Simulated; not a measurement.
# F6TiAl, LDA: a self-consistent calculation at fixed positions

Program: an electronic-structure code (development build), plane waves with its own PAW datasets. The cell is a known structure type with other elements put in, at an estimated volume. It was generated, and needn't be a real material.

## Input

Lengths are in Å, energies in eV and positions fractional. Keys for the starting density, mixing and convergence are left out.

```yaml
crystal:
  lattice:
    - [5.117637, 0.0, 0.0]
    - [-2.440042, 4.499613, 0.0]
    - [-0.124747, -2.972425, 4.77788]
  atoms:
    - { symbol: F, position: [0.5802, 0.4397, 0.7236] }
    - { symbol: F, position: [0.4198, 0.5603, 0.2764] }
    - { symbol: Ti, position: [0.5, 0.0, 0.5] }
    - { symbol: F, position: [0.2685, 0.8775, 0.7277] }
    - { symbol: F, position: [0.7315, 0.1225, 0.2723] }
    - { symbol: F, position: [0.8632, 0.1258, 0.7329] }
    - { symbol: F, position: [0.1368, 0.8742, 0.2671] }
    - { symbol: Al, position: [0.0, 0.0, 0.0] }
kpoints:
  mp_grid: { grid: [4, 5, 4], shift: [0.0, 0.0, 0.5] }
magnetization:
  spin_polarized: false
scf:
  occupations: { method: fermi_dirac }
  lower_state_search: "off"
hamiltonian:
  pseudopotentials: { kind: paw }
  xc: lda
total_charge: 1
basis:
  ecutwfc: 420
```

## Result

- Free energy: -7737.1995 eV per cell, -967.1499 eV per atom (its zero depends on the PAW datasets)
- Energy extrapolated to zero smearing: -7737.1995 eV per cell
- Valence electrons: 56
- k-points at the start of the run: 40
- Spin: not polarised

Electrons near each atom are the smooth valence density's integral over a sphere (radii in Å: F 0.96, Ti 1.40, Al 1.40). The spheres may overlap, only waves up to 11 Å⁻¹ are summed, and the values aren't ionic charges.

| Atom | Electrons |
|---|---|
| F 1 | 6.66 |
| F 2 | 6.66 |
| Ti 3 | 12.40 |
| F 4 | 6.65 |
| F 5 | 6.65 |
| F 6 | 6.66 |
| F 7 | 6.66 |
| Al 8 | 1.44 |

Long-wave Fourier components of the smooth valence density, as its integral over the cell times exp(-iG·r), in electrons:

| h k l | d, Å | Re | Im |
|---|---|---|---|
| 0 0 1 | 4.778 | -13.4 | 0.00 |
| 0 1 -1 | 4.286 | -12.9 | 0.00 |
| 1 0 0 | 4.285 | -12.1 | 0.00 |
| 1 -1 0 | 4.217 | -10.5 | 0.00 |
| 0 1 0 | 3.821 | 14.7 | 0.00 |
| 1 0 -1 | 3.820 | 12.8 | 0.00 |
| 1 -1 1 | 3.730 | 13.5 | 0.00 |
| 0 1 -2 | 2.795 | 2.34 | 0.00 |
| 1 0 1 | 2.795 | 5.18 | 0.00 |
| 1 -1 -1 | 2.793 | 2.72 | 0.00 |
| 1 1 -1 | 2.618 | -5.48 | 0.00 |
| 1 -2 1 | 2.558 | -7.43 | 0.00 |
| 2 -1 0 | 2.558 | -8.72 | 0.00 |
| 0 1 1 | 2.424 | -2.39 | 0.00 |

This state isn't known to be the ground state.
